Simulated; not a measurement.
# Mg2B2, a composed functional: a self-consistent calculation at fixed positions

Program: an electronic-structure code (development build), plane waves with its own PAW datasets. The cell is a known structure type with other elements put in, at an estimated volume. It was generated, and needn't be a real material.

## Input

Lengths are in Å, energies in eV and positions fractional. Keys for the starting density, mixing and convergence are left out.

```yaml
crystal:
  lattice:
    - [3.727385, 0.0, 0.0]
    - [0.0, 3.727385, 0.0]
    - [0.0, 0.0, 3.574383]
  atoms:
    - { symbol: Mg, position: [0.0, 0.5, 0.5] }
    - { symbol: Mg, position: [0.5, 0.0, 0.5] }
    - { symbol: B, position: [0.0, 0.0, 0.0] }
    - { symbol: B, position: [0.5, 0.5, 0.0] }
kpoints:
  mp_grid: { grid: [5, 5, 5], shift: [0.0, 0.0, 0.5] }
magnetization:
  spin_polarized: false
scf:
  occupations: { method: fermi_dirac }
  lower_state_search: "off"
hamiltonian:
  pseudopotentials: { kind: paw }
  xc: { exchange: { pbe: 0.62, b88: 0.38 }, correlation: pbe }
basis:
  ecutwfc: 420
```

## Result

- Free energy: -4158.0626 eV per cell, -1039.5156 eV per atom (its zero depends on the PAW datasets)
- Energy extrapolated to zero smearing: -4158.0440 eV per cell
- Valence electrons: 26
- k-points at the start of the run: 18
- Spin: not polarised

Electrons near each atom are the smooth valence density's integral over a sphere (radii in Å: Mg 1.40, B 1.15). The spheres may overlap, only waves up to 11 Å⁻¹ are summed, and the values aren't ionic charges.

| Atom | Electrons |
|---|---|
| Mg 1 | 9.25 |
| Mg 2 | 9.25 |
| B 3 | 2.41 |
| B 4 | 2.41 |

Long-wave Fourier components of the smooth valence density, as its integral over the cell times exp(-iG·r), in electrons:

| h k l | d, Å | Re | Im |
|---|---|---|---|
| 0 0 1 | 3.574 | -11.9 | 0.00 |
| 1 1 0 | 2.636 | -11.2 | 0.00 |
| 1 -1 0 | 2.636 | -11.2 | 0.00 |
| 1 1 1 | 2.121 | 12.9 | 0.00 |
| 1 1 -1 | 2.121 | 12.9 | 0.00 |
| 1 -1 1 | 2.121 | 12.9 | 0.00 |
| 1 -1 -1 | 2.121 | 12.9 | 0.00 |
| 0 2 0 | 1.864 | 11.6 | 0.00 |
| 2 0 0 | 1.864 | 11.6 | 0.00 |
| 0 0 2 | 1.787 | 10.9 | 0.00 |
| 0 2 1 | 1.653 | -9.87 | 0.00 |
| 0 2 -1 | 1.653 | -9.87 | 0.00 |
| 2 0 1 | 1.653 | -9.87 | 0.00 |
| 2 0 -1 | 1.653 | -9.87 | 0.00 |

This state isn't known to be the ground state.
